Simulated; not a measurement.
# PdO2Ag2, PBE: a self-consistent calculation at fixed positions

Program: an electronic-structure code (development build), plane waves with its own PAW datasets. The cell matches entry 1509691 of the Crystallography Open Database, at 1.012 times its volume per atom.

## Input

Lengths are in Å, energies in eV and positions fractional. Keys for the starting density, mixing and convergence are left out.

```yaml
crystal:
  lattice:
    - [0.0, 3.019601, 0.0]
    - [4.572748, 0.0, 0.0]
    - [2.286374, 1.509801, -4.967871]
  atoms:
    - { symbol: Pd, position: [0.0, 0.0, 0.0] }
    - { symbol: O, position: [0.3627, 0.8627, 0.2746] }
    - { symbol: O, position: [0.6373, 0.1373, 0.7254] }
    - { symbol: Ag, position: [0.35758, 0.35758, 0.28484] }
    - { symbol: Ag, position: [0.64242, 0.64242, 0.71516] }
kpoints:
  mp_grid: { grid: [6, 4, 4], shift: [0.5, 0.0, 0.0] }
magnetization:
  spin_polarized: false
scf:
  occupations: { method: fermi_dirac }
  lower_state_search: "off"
hamiltonian:
  pseudopotentials: { kind: paw }
  xc: pbe
basis:
  ecutwfc: 420
```

## Result

- Free energy: -23284.8072 eV per cell, -4656.9614 eV per atom (its zero depends on the PAW datasets)
- Energy extrapolated to zero smearing: -23284.7979 eV per cell
- Valence electrons: 68
- k-points at the start of the run: 30
- Spin: not polarised

Electrons near each atom are the smooth valence density's integral over a sphere (radii in Å: Pd 1.40, O 0.95, Ag 1.40). The spheres may overlap, only waves up to 11 Å⁻¹ are summed, and the values aren't ionic charges.

| Atom | Electrons |
|---|---|
| Pd 1 | 17.60 |
| O 2 | 5.59 |
| O 3 | 5.59 |
| Ag 4 | 17.96 |
| Ag 5 | 17.96 |

Long-wave Fourier components of the smooth valence density, as its integral over the cell times exp(-iG·r), in electrons:

| h k l | d, Å | Re | Im |
|---|---|---|---|
| 0 0 1 | 4.968 | 6.46 | 0.00 |
| 0 1 0 | 4.154 | 1.73 | 0.00 |
| 0 1 1 | 4.154 | 1.73 | 0.00 |
| 1 0 0 | 2.889 | -9.67 | 0.00 |
| 1 0 1 | 2.889 | -9.67 | 0.00 |
| 0 1 2 | 2.682 | 24.3 | 0.00 |
| 0 1 -1 | 2.682 | 24.3 | 0.00 |
| 1 1 1 | 2.520 | 24.1 | 0.00 |
| 1 -1 0 | 2.520 | 24.1 | 0.00 |
| 0 0 2 | 2.484 | -17.0 | 0.00 |
| 0 2 1 | 2.286 | 35.6 | 0.00 |
| 1 1 0 | 2.247 | 5.61 | 0.00 |
| 1 1 2 | 2.247 | 5.61 | 0.00 |
| 1 -1 1 | 2.247 | 5.61 | 0.00 |

This state isn't known to be the ground state.
